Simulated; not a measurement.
# ZnPtC6N6, r2SCAN: a self-consistent calculation at fixed positions

Program: an electronic-structure code (development build), plane waves with its own PAW datasets. The cell matches entry 4100931 of the Crystallography Open Database, at 0.996 times its volume per atom.

## Input

Lengths are in Å, energies in eV and positions fractional. Keys for the starting density, mixing and convergence are left out.

```yaml
crystal:
  lattice:
    - [0.0, 5.25546305, 5.25546305]
    - [5.25546305, 0.0, 5.25546305]
    - [5.25546305, 5.25546305, 0.0]
  atoms:
    - { symbol: Zn, position: [0.5, 0.5, 0.5] }
    - { symbol: Pt, position: [0.0, 0.0, 0.0] }
    - { symbol: C, position: [0.1934, 0.1934, 0.8066] }
    - { symbol: C, position: [0.8066, 0.8066, 0.1934] }
    - { symbol: C, position: [0.8066, 0.1934, 0.1934] }
    - { symbol: C, position: [0.1934, 0.8066, 0.8066] }
    - { symbol: C, position: [0.1934, 0.8066, 0.1934] }
    - { symbol: C, position: [0.8066, 0.1934, 0.8066] }
    - { symbol: "N", position: [0.2965, 0.2965, 0.7035] }
    - { symbol: "N", position: [0.7035, 0.7035, 0.2965] }
    - { symbol: "N", position: [0.7035, 0.2965, 0.2965] }
    - { symbol: "N", position: [0.2965, 0.7035, 0.7035] }
    - { symbol: "N", position: [0.2965, 0.7035, 0.2965] }
    - { symbol: "N", position: [0.7035, 0.2965, 0.7035] }
kpoints:
  mp_grid: { grid: [3, 3, 3], shift: [0.0, 0.0, 0.0] }
magnetization:
  spin_polarized: false
scf:
  occupations: { method: methfessel_paxton, width: 0.2232 }
  lower_state_search: "off"
hamiltonian:
  pseudopotentials: { kind: paw }
  xc: r2scan
basis:
  ecutwfc: 500
```

## Result

- Free energy: -19675.3169 eV per cell, -1405.3798 eV per atom (its zero depends on the PAW datasets)
- Energy extrapolated to zero smearing: -19675.3169 eV per cell
- Valence electrons: 84
- k-points at the start of the run: 4
- Spin: not polarised

Electrons near each atom are the smooth valence density's integral over a sphere (radii in Å: Zn 1.40, Pt 1.40, C 1.06, N 1.02). The spheres may overlap, only waves up to 11 Å⁻¹ are summed, and the values aren't ionic charges.

| Atom | Electrons |
|---|---|
| Zn 1 | 11.36 |
| Pt 2 | 17.73 |
| C 3 | 4.98 |
| C 4 | 4.98 |
| C 5 | 4.98 |
| C 6 | 4.98 |
| C 7 | 4.98 |
| C 8 | 4.98 |
| N 9 | 5.54 |
| N 10 | 5.54 |
| N 11 | 5.54 |
| N 12 | 5.54 |
| N 13 | 5.54 |
| N 14 | 5.54 |

Long-wave Fourier components of the smooth valence density, as its integral over the cell times exp(-iG·r), in electrons:

| h k l | d, Å | Re | Im |
|---|---|---|---|
| 0 0 1 | 6.069 | 4.07 | 0.00 |
| 0 1 0 | 6.069 | 4.07 | 0.00 |
| 1 0 0 | 6.069 | 4.07 | 0.00 |
| 1 1 1 | 6.069 | 4.07 | 0.00 |
| 0 1 1 | 5.255 | 43.7 | 0.00 |
| 1 0 1 | 5.255 | 43.7 | 0.00 |
| 1 1 0 | 5.255 | 43.7 | 0.00 |
| 0 1 -1 | 3.716 | 13.9 | 0.00 |
| 1 0 -1 | 3.716 | 13.9 | 0.00 |
| 1 1 2 | 3.716 | 13.9 | 0.00 |
| 1 2 1 | 3.716 | 13.9 | 0.00 |
| 1 -1 0 | 3.716 | 13.9 | 0.00 |
| 2 1 1 | 3.716 | 13.9 | 0.00 |
| 1 1 -1 | 3.169 | 3.16 | 0.00 |

This state isn't known to be the ground state.
